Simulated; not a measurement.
# Ge4Mg2, PBE: a self-consistent calculation at fixed positions

Program: an electronic-structure code (development build), plane waves with its own PAW datasets. The cell is a known structure type with other elements put in, then strained and with its atoms displaced. It was generated, and needn't be a real material.

## Input

Lengths are in Å, energies in eV and positions fractional. Keys for the starting density, mixing and convergence are left out.

```yaml
crystal:
  lattice:
    - [0.001847, 3.891894, -0.056313]
    - [3.870327, 0.001847, 0.004493]
    - [1.928318, 2.04425, -6.720157]
  atoms:
    - { symbol: Ge, position: [0.398065, 0.417595, 0.159605] }
    - { symbol: Ge, position: [0.122738, 0.585534, 0.688512] }
    - { symbol: Ge, position: [0.342066, 0.811932, 0.325619] }
    - { symbol: Ge, position: [0.565358, 0.574768, 0.842628] }
    - { symbol: Mg, position: [0.013054, 0.016577, 0.994663] }
    - { symbol: Mg, position: [0.776271, 0.190277, 0.488943] }
kpoints:
  mp_grid: { grid: [5, 5, 3], shift: [0.0, 0.0, 0.5] }
magnetization:
  spin_polarized: false
scf:
  occupations: { method: fermi_dirac }
  lower_state_search: "off"
hamiltonian:
  pseudopotentials: { kind: paw }
  xc: pbe
basis:
  ecutwfc: 420
```

## Result

- Free energy: -21023.5556 eV per cell, -3503.9259 eV per atom (its zero depends on the PAW datasets)
- Energy extrapolated to zero smearing: -21023.5348 eV per cell
- Valence electrons: 76
- k-points at the start of the run: 38
- Spin: not polarised

Electrons near each atom are the smooth valence density's integral over a sphere (radii in Å: Ge 1.40, Mg 1.40). The spheres may overlap, only waves up to 11 Å⁻¹ are summed, and the values aren't ionic charges.

| Atom | Electrons |
|---|---|
| Ge 1 | 13.73 |
| Ge 2 | 13.53 |
| Ge 3 | 13.48 |
| Ge 4 | 13.78 |
| Mg 5 | 9.01 |
| Mg 6 | 8.92 |

Long-wave Fourier components of the smooth valence density, as its integral over the cell times exp(-iG·r), in electrons:

| h k l | d, Å | Re | Im |
|---|---|---|---|
| 0 0 1 | 6.692 | 3.26 | 0.05 |
| 1 0 1 | 3.765 | -13.5 | 9.31 |
| 0 1 0 | 3.720 | -13.7 | 7.06 |
| 0 1 1 | 3.716 | -9.15 | -12.8 |
| 1 0 0 | 3.707 | -7.72 | -11.7 |
| 0 0 2 | 3.346 | -7.07 | 2.86 |
| 1 0 2 | 2.975 | 5.16 | 7.08 |
| 0 1 -1 | 2.927 | 1.30 | 10.5 |
| 0 1 2 | 2.920 | 8.96 | -6.27 |
| 1 0 -1 | 2.891 | 5.03 | -12.5 |
| 1 1 1 | 2.745 | 2.00 | -7.24 |
| 1 -1 0 | 2.743 | 1.33 | 9.18 |
| 1 -1 1 | 2.558 | 29.0 | -3.53 |
| 1 1 2 | 2.557 | 33.0 | 6.43 |

This state isn't known to be the ground state.
